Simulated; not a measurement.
# Si2Pd2Th, PBEsol: a self-consistent calculation at fixed positions

Program: an electronic-structure code (development build), plane waves with its own PAW datasets. The cell is a crystal's, with a point defect. It was generated, and needn't be a real material.

## Input

Lengths are in Å, energies in eV and positions fractional. Keys for the starting density, mixing and convergence are left out.

```yaml
crystal:
  lattice:
    - [-0.014792, 4.217292, 0.008663]
    - [4.163653, -0.014792, 0.016309]
    - [2.055111, 2.090987, -4.980755]
  atoms:
    - { symbol: Si, position: [0.790003, 0.237992, 0.464994] }
    - { symbol: Pd, position: [0.205406, 0.752982, 0.550363], spin: 1, spin_axis: [0.10099, 0.98377, -0.14828] }
    - { symbol: Si, position: [0.420903, 0.415889, 0.177953] }
    - { symbol: Pd, position: [0.626892, 0.601752, 0.76631], spin: 1, spin_axis: [-0.97348, -0.03837, -0.22554] }
    - { symbol: Th, position: [0.057177, 0.961537, 0.979365] }
kpoints:
  mp_grid: { grid: [5, 5, 4], shift: [0.5, 0.5, 0.0] }
magnetization:
  noncollinear: true
  spin_orbit: false
scf:
  occupations: { method: cold, width: 0.2175 }
hamiltonian:
  pseudopotentials: { kind: paw }
  xc: pbesol
basis:
  ecutwfc: 420
```

## Result

- Free energy: -28114.1201 eV per cell, -5622.8240 eV per atom (its zero depends on the PAW datasets)
- Energy extrapolated to zero smearing: -28114.1190 eV per cell
- Valence electrons: 56
- k-points at the start of the run: 51
- Spin: spinor wavefunctions, with every site's spin moment under 0.01 μB

Electrons near each atom are the smooth valence density's integral over a sphere (radii in Å: Si 1.40, Pd 1.40, Th 1.40). The spheres may overlap, only waves up to 11 Å⁻¹ are summed, and the values aren't ionic charges.

| Atom | Electrons |
|---|---|
| Si 1 | 3.41 |
| Pd 2 | 17.71 |
| Si 3 | 4.00 |
| Pd 4 | 18.08 |
| Th 5 | 8.62 |

Long-wave Fourier components of the smooth valence density, as its integral over the cell times exp(-iG·r), in electrons:

| h k l | d, Å | Re | Im |
|---|---|---|---|
| 0 0 1 | 4.993 | -6.58 | 18.1 |
| 1 0 0 | 3.891 | -1.50 | -4.59 |
| 1 0 1 | 3.879 | -6.14 | 3.08 |
| 0 1 0 | 3.854 | -6.60 | 20.5 |
| 0 1 1 | 3.832 | -10.5 | -18.1 |
| 1 -1 0 | 2.973 | 3.41 | -7.03 |
| 1 1 1 | 2.952 | 3.59 | 0.94 |
| 1 0 -1 | 2.618 | 2.85 | 13.9 |
| 0 1 -1 | 2.610 | 11.0 | -0.73 |
| 1 0 2 | 2.608 | 4.53 | -17.3 |
| 0 1 2 | 2.590 | 15.6 | 1.80 |
| 1 -1 1 | 2.558 | 15.8 | 7.80 |
| 1 -1 -1 | 2.552 | 10.3 | -5.67 |
| 1 1 0 | 2.551 | 14.5 | -7.25 |

This state isn't known to be the ground state.
